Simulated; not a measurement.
# O3CrCe, PBE: a self-consistent calculation at fixed positions

Program: an electronic-structure code (development build), plane waves with its own PAW datasets. The cell matches entry 4124862 of the Crystallography Open Database, at 1.030 times its volume per atom.

## Input

Lengths are in Å, energies in eV and positions fractional. Keys for the starting density, mixing and convergence are left out.

```yaml
crystal:
  lattice:
    - [3.928617, 0.0, 0.0]
    - [0.0, 3.928617, 0.0]
    - [0.0, 0.0, 3.928617]
  atoms:
    - { symbol: O, position: [0.5, 0.5, 0.0] }
    - { symbol: O, position: [0.0, 0.5, 0.5] }
    - { symbol: O, position: [0.5, 0.0, 0.5] }
    - { symbol: Cr, position: [0.5, 0.5, 0.5] }
    - { symbol: Ce, position: [0.0, 0.0, 0.0] }
kpoints:
  mp_grid: { grid: [5, 5, 5], shift: [0.0, 0.0, 0.0] }
magnetization:
  spin_polarized: false
scf:
  occupations: { method: fermi_dirac }
  lower_state_search: "off"
hamiltonian:
  pseudopotentials: { kind: paw }
  xc: pbe
basis:
  ecutwfc: 420
```

## Result

- Free energy: -11660.3298 eV per cell, -2332.0660 eV per atom (its zero depends on the PAW datasets)
- Energy extrapolated to zero smearing: -11660.1398 eV per cell
- Valence electrons: 44
- k-points at the start of the run: 10
- Spin: not polarised

Electrons near each atom are the smooth valence density's integral over a sphere (radii in Å: O 0.95, Cr 1.40, Ce 1.40). The spheres may overlap, only waves up to 11 Å⁻¹ are summed, and the values aren't ionic charges.

| Atom | Electrons |
|---|---|
| O 1 | 5.68 |
| O 2 | 5.68 |
| O 3 | 5.68 |
| Cr 4 | 14.36 |
| Ce 5 | 9.18 |

Long-wave Fourier components of the smooth valence density, as the integral over the cell of the density times exp(-iG·r), in electrons:

| h k l | d, Å | Re | Im |
|---|---|---|---|
| 0 0 1 | 3.929 | -9.31 | 0.00 |
| 0 1 0 | 3.929 | -9.31 | 0.00 |
| 1 0 0 | 3.929 | -9.31 | 0.00 |
| 0 1 1 | 2.778 | 8.57 | 0.00 |
| 0 1 -1 | 2.778 | 8.57 | 0.00 |
| 1 0 1 | 2.778 | 8.57 | 0.00 |
| 1 0 -1 | 2.778 | 8.57 | 0.00 |
| 1 1 0 | 2.778 | 8.57 | 0.00 |
| 1 -1 0 | 2.778 | 8.57 | 0.00 |
| 1 1 1 | 2.268 | 5.61 | 0.00 |
| 1 1 -1 | 2.268 | 5.61 | 0.00 |
| 1 -1 1 | 2.268 | 5.61 | 0.00 |
| 1 -1 -1 | 2.268 | 5.61 | 0.00 |
| 0 0 2 | 1.964 | 16.6 | 0.00 |

This state isn't known to be the ground state. Spin polarisation was switched off, and a magnetic state may lie much lower.
